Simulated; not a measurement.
# Cs2Au2As2, a composed functional: a self-consistent calculation at fixed positions

Program: an electronic-structure code (development build), plane waves with its own PAW datasets. The cell is a known structure type with other elements put in, then strained and with its atoms displaced. It was generated, and needn't be a real material.

## Input

Lengths are in Å, energies in eV and positions fractional. Keys for the starting density, mixing and convergence are left out.

```yaml
crystal:
  lattice:
    - [5.996007, 0.028104, -0.071563]
    - [0.024104, 5.102958, 0.032009]
    - [-0.082636, 0.043095, 6.90916]
  atoms:
    - { symbol: Cs, position: [0.207564, 0.510934, 0.694049] }
    - { symbol: Cs, position: [0.730325, 0.50842, 0.274664] }
    - { symbol: Au, position: [0.992102, 0.975518, 0.982874] }
    - { symbol: Au, position: [0.49405, 0.028763, 0.978124] }
    - { symbol: As, position: [0.236701, 0.060948, 0.295256] }
    - { symbol: As, position: [0.811932, 0.957951, 0.685106] }
kpoints:
  mp_grid: { grid: [2, 2, 2], shift: [0, 0, 0] }
magnetization:
  spin_polarized: false
scf:
  occupations: { method: gaussian, width: 0.1072 }
hamiltonian:
  pseudopotentials: { kind: paw }
  xc: { exchange: pbesol, correlation: pbesol, exx: { coeff: 0.18 } }
basis:
  ecutwfc: 420
```

## Result

The hybrid ran on the mesh above. Its free energy and density were then corrected to a 3×4×3 mesh, by adding the change that a PBEsol run showed between the two meshes.

- Free energy: -46927.8549 eV per cell, -7821.3091 eV per atom (its zero depends on the PAW datasets)
- Valence electrons: 86
- k-points at the start of the run: 8
- Spin: not polarised

Electrons near each atom are the smooth valence density's integral over a sphere (radii in Å: Cs 1.40, Au 1.40, As 1.40). The spheres may overlap, only waves up to 11 Å⁻¹ are summed, and the values aren't ionic charges.

| Atom | Electrons |
|---|---|
| Cs 1 | 6.70 |
| Cs 2 | 6.69 |
| Au 3 | 17.93 |
| Au 4 | 17.74 |
| As 5 | 13.80 |
| As 6 | 14.01 |

Long-wave Fourier components of the smooth valence density, as its integral over the cell times exp(-iG·r), in electrons:

| h k l | d, Å | Re | Im |
|---|---|---|---|
| 0 0 1 | 6.907 | 21.4 | 3.28 |
| 1 0 0 | 5.995 | 7.10 | -0.58 |
| 0 1 0 | 5.103 | 44.1 | -1.17 |
| 1 0 -1 | 4.582 | 9.78 | -4.79 |
| 1 0 1 | 4.474 | -14.7 | 4.83 |
| 0 1 1 | 4.129 | 16.1 | 3.21 |
| 0 1 -1 | 4.080 | 30.1 | -4.16 |
| 1 1 0 | 3.904 | -2.77 | 5.31 |
| 1 -1 0 | 3.867 | 11.8 | -5.86 |
| 0 0 2 | 3.454 | 2.08 | 2.97 |
| 1 -1 -1 | 3.411 | 20.2 | -4.70 |
| 1 1 -1 | 3.407 | 27.9 | -0.56 |
| 1 1 1 | 3.390 | -26.8 | 5.30 |
| 1 -1 1 | 3.339 | -26.5 | -6.11 |

This state isn't known to be the ground state.
